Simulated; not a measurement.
# Pd2F6, r2SCAN with spin-orbit coupling: a self-consistent calculation at fixed positions

Program: an electronic-structure code (development build), plane waves with its own PAW datasets. The cell is a known structure type with other elements put in, at an estimated volume. It was generated, and needn't be a real material.

## Input

Lengths are in Å, energies in eV and positions fractional. Keys for the starting density, mixing and convergence are left out.

```yaml
crystal:
  lattice:
    - [4.87806, 0.0, 0.0]
    - [-2.43903, 4.224524, 0.0]
    - [-2.43903, 1.408175, 4.214285]
  atoms:
    - { symbol: Pd, position: [0.0, 0.0, 0.0], spin: 1, spin_axis: [-0.48119, 0.27782, 0.83143] }
    - { symbol: Pd, position: [0.5, 0.5, 0.5], spin: 1, spin_axis: [-0.48119, 0.27782, 0.83143] }
    - { symbol: F, position: [0.1424, 0.6425, 0.2499] }
    - { symbol: F, position: [0.3575, 0.25, 0.2499] }
    - { symbol: F, position: [0.75, 0.8576, 0.2499] }
    - { symbol: F, position: [0.8576, 0.3575, 0.7501] }
    - { symbol: F, position: [0.6425, 0.75, 0.7501] }
    - { symbol: F, position: [0.25, 0.1424, 0.7501] }
kpoints:
  mp_grid: { grid: [5, 5, 4], shift: [0.5, 0.5, 0.0] }
magnetization:
  noncollinear: true
  spin_orbit: true
scf:
  occupations: { method: gaussian, width: 0.015 }
hamiltonian:
  pseudopotentials: { kind: paw_fr }
  xc: r2scan
basis:
  ecutwfc: 500
```

## Result

- Free energy: -18805.5420 eV per cell, -2350.6928 eV per atom (its zero depends on the PAW datasets)
- Energy extrapolated to zero smearing: -18805.5419 eV per cell
- Valence electrons: 78
- k-points at the start of the run: 51
- Spin: spinor wavefunctions
- Total spin moment of the cell: about (0.0, 0.0, 0.1) μB

Electrons near each atom are the smooth valence density's integral over a sphere (radii in Å: Pd 1.40, F 0.96). The spheres may overlap, only waves up to 11 Å⁻¹ are summed, and the values aren't ionic charges. The spin moments are the program's own, under a smooth weight round each atom that overlaps its neighbours', so an atom can show some of a neighbour's spin and they needn't add up to the total.

| Atom | Electrons | Spin moment (x, y, z), μB |
|---|---|---|
| Pd 1 | 19.11 | -0.01, 0.01, 0.02 |
| Pd 2 | 19.10 | -0.01, 0.01, 0.02 |
| F 3 | 6.91 | -0.01, 0.00, 0.01 |
| F 4 | 6.91 | 0.00, 0.00, 0.00 |
| F 5 | 6.91 | 0.00, 0.00, 0.00 |
| F 6 | 6.91 | -0.01, 0.00, 0.01 |
| F 7 | 6.91 | 0.00, 0.00, 0.00 |
| F 8 | 6.91 | 0.00, 0.00, 0.00 |

Long-wave Fourier components of the smooth valence density, as the integral over the cell of the density times exp(-iG·r), in electrons:

| h k l | d, Å | Re | Im |
|---|---|---|---|
| 0 0 1 | 4.214 | 0.02 | 0.00 |
| 0 1 1 | 3.512 | 31.9 | 0.00 |
| 1 0 -1 | 3.512 | 31.9 | 0.00 |
| 1 -1 0 | 3.512 | 31.9 | 0.00 |
| 1 0 1 | 2.531 | 14.2 | 0.00 |
| 1 -1 -2 | 2.531 | 14.2 | 0.00 |
| 0 1 -1 | 2.531 | 14.2 | 0.00 |
| 1 1 0 | 2.439 | 6.20 | 0.00 |
| 1 -2 -1 | 2.439 | 6.21 | 0.00 |
| 2 -1 -1 | 2.439 | 6.21 | 0.00 |
| 1 1 1 | 2.111 | 18.8 | 0.00 |
| 1 -2 -2 | 2.111 | -18.8 | 0.00 |
| 2 -1 0 | 2.111 | -18.8 | 0.00 |
| 2 -1 -2 | 2.111 | 18.8 | 0.00 |

This state isn't known to be the ground state.
